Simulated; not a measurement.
# Nb3Mn2Ge3, LDA: a self-consistent calculation at fixed positions

Program: an electronic-structure code (development build), plane waves with its own PAW datasets. The cell is a crystal's, with a point defect. It was generated, and needn't be a real material.

## Input

Lengths are in Å, energies in eV and positions fractional. Keys for the starting density, mixing and convergence are left out.

```yaml
crystal:
  lattice:
    - [6.534089, 0.040173, -0.076825]
    - [-3.232254, 5.591407, 0.035242]
    - [-0.042653, -0.002032, 3.470363]
  atoms:
    - { symbol: Nb, position: [0.572544, 0.002927, 0.478025] }
    - { symbol: Nb, position: [0.374044, 0.401447, 0.493092] }
    - { symbol: Nb, position: [0.996628, 0.592449, 0.510875] }
    - { symbol: Mn, position: [0.227474, 0.981118, 0.01705] }
    - { symbol: Mn, position: [0.748585, 0.766619, 0.01958] }
    - { symbol: Ge, position: [0.342073, 0.664014, 0.028173] }
    - { symbol: Ge, position: [0.672319, 0.360083, 0.950782] }
    - { symbol: Ge, position: [0.002275, 0.003806, 0.480649] }
kpoints:
  mp_grid: { grid: [3, 3, 5], shift: [0.0, 0.5, 0.5] }
magnetization:
  spin_polarized: true
  magnetic_field: 98.98
scf:
  occupations: { method: fermi_dirac }
hamiltonian:
  pseudopotentials: { kind: paw }
  xc: lda
basis:
  ecutwfc: 420
```

## Result

- Free energy: -33658.4182 eV per cell, -4207.3023 eV per atom (its zero depends on the PAW datasets)
- Energy extrapolated to zero smearing: -33658.3120 eV per cell
- Valence electrons: 111
- k-points at the start of the run: 23
- Spin: collinear
- Total spin moment of the cell: about 0.4 μB

Electrons near each atom are the smooth valence density's integral over a sphere (radii in Å: Nb 1.40, Mn 1.40, Ge 1.40). The spheres may overlap, only waves up to 11 Å⁻¹ are summed, and the values aren't ionic charges. The spin moments are the program's own, from other spheres that don't overlap.

| Atom | Electrons | Spin moment, μB |
|---|---|---|
| Nb 1 | 11.40 | -0.03 |
| Nb 2 | 11.49 | 0.05 |
| Nb 3 | 11.44 | 0.03 |
| Mn 4 | 14.93 | -1.42 |
| Mn 5 | 14.92 | 1.67 |
| Ge 6 | 13.72 | 0.00 |
| Ge 7 | 13.50 | 0.00 |
| Ge 8 | 13.66 | 0.00 |

Long-wave Fourier components of the smooth valence density, as its integral over the cell times exp(-iG·r), in electrons:

| h k l | d, Å | Re | Im |
|---|---|---|---|
| 1 0 0 | 5.676 | -4.77 | -2.15 |
| 1 -1 0 | 5.615 | 8.00 | -11.7 |
| 0 1 0 | 5.611 | 5.92 | 15.1 |
| 0 0 1 | 3.470 | 9.03 | -3.46 |
| 2 -1 0 | 3.266 | 12.7 | -7.44 |
| 1 1 0 | 3.264 | 10.5 | 2.16 |
| 1 -2 0 | 3.229 | 20.5 | -6.12 |
| 1 0 -1 | 2.989 | -10.0 | 2.39 |
| 1 -1 -1 | 2.979 | -5.92 | -6.60 |
| 0 1 -1 | 2.952 | -9.31 | 17.5 |
| 0 1 1 | 2.950 | 0.08 | 8.46 |
| 1 0 1 | 2.933 | -17.3 | 1.83 |
| 1 -1 1 | 2.925 | 2.05 | -11.8 |
| 2 0 0 | 2.838 | -9.20 | -0.82 |

This state isn't known to be the ground state.
